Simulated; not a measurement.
# Tb2Co2As2O2, r2SCAN: a self-consistent calculation at fixed positions

Program: an electronic-structure code (development build), plane waves with its own PAW datasets. The cell is a known structure type with other elements put in, at an estimated volume. It was generated, and needn't be a real material.

## Input

Lengths are in Å, energies in eV and positions fractional. Keys for the starting density, mixing and convergence are left out.

```yaml
crystal:
  lattice:
    - [3.995778, 0.0, 0.0]
    - [0.0, 3.995778, 0.0]
    - [0.0, 0.0, 8.011628]
  atoms:
    - { symbol: Tb, position: [0.25, 0.25, 0.13338] }
    - { symbol: Tb, position: [0.75, 0.75, 0.86662] }
    - { symbol: Co, position: [0.75, 0.25, 0.5] }
    - { symbol: Co, position: [0.25, 0.75, 0.5] }
    - { symbol: As, position: [0.25, 0.25, 0.6664] }
    - { symbol: As, position: [0.75, 0.75, 0.3336] }
    - { symbol: O, position: [0.75, 0.25, 0.0] }
    - { symbol: O, position: [0.25, 0.75, 0.0] }
kpoints:
  mp_grid: { grid: [5, 5, 3], shift: [0.5, 0.5, 0.5] }
magnetization:
  spin_polarized: false
scf:
  occupations: { method: fermi_dirac }
  lower_state_search: standard
hamiltonian:
  pseudopotentials: { kind: paw }
  xc: r2scan
basis:
  ecutwfc: 500
```

## Result

- Free energy: -41041.5510 eV per cell, -5130.1939 eV per atom (its zero depends on the PAW datasets)
- Energy extrapolated to zero smearing: -41041.4304 eV per cell
- Valence electrons: 114
- k-points at the start of the run: 38 (the crystal's symmetry wasn't imposed)
- Spin: not polarised

Electrons near each atom are the smooth valence density's integral over a sphere (radii in Å: Tb 1.40, Co 1.39, As 1.40, O 0.95). The spheres may overlap, only waves up to 11 Å⁻¹ are summed, and the values aren't ionic charges.

| Atom | Electrons |
|---|---|
| Tb 1 | 16.89 |
| Tb 2 | 16.89 |
| Co 3 | 16.71 |
| Co 4 | 16.71 |
| As 5 | 14.25 |
| As 6 | 14.25 |
| O 7 | 5.76 |
| O 8 | 5.76 |

Long-wave Fourier components of the smooth valence density, as its integral over the cell times exp(-iG·r), in electrons:

| h k l | d, Å | Re | Im |
|---|---|---|---|
| 0 0 1 | 8.012 | -11.6 | 0.00 |
| 0 0 2 | 4.006 | 24.3 | 0.00 |
| 0 1 1 | 3.576 | -0.07 | 0.00 |
| 0 1 -1 | 3.576 | 0.07 | 0.00 |
| 1 0 1 | 3.576 | -0.07 | -0.02 |
| 1 0 -1 | 3.576 | 0.07 | 0.02 |
| 0 1 2 | 2.829 | -38.8 | 0.00 |
| 0 1 -2 | 2.829 | 38.8 | 0.00 |
| 1 0 2 | 2.829 | -38.8 | -0.02 |
| 1 0 -2 | 2.829 | 38.8 | 0.02 |
| 1 1 0 | 2.825 | -8.12 | -0.02 |
| 1 -1 0 | 2.825 | 8.12 | 0.02 |
| 0 0 3 | 2.671 | -13.7 | 0.00 |
| 1 1 1 | 2.665 | -20.0 | -0.02 |

This state isn't known to be the ground state.
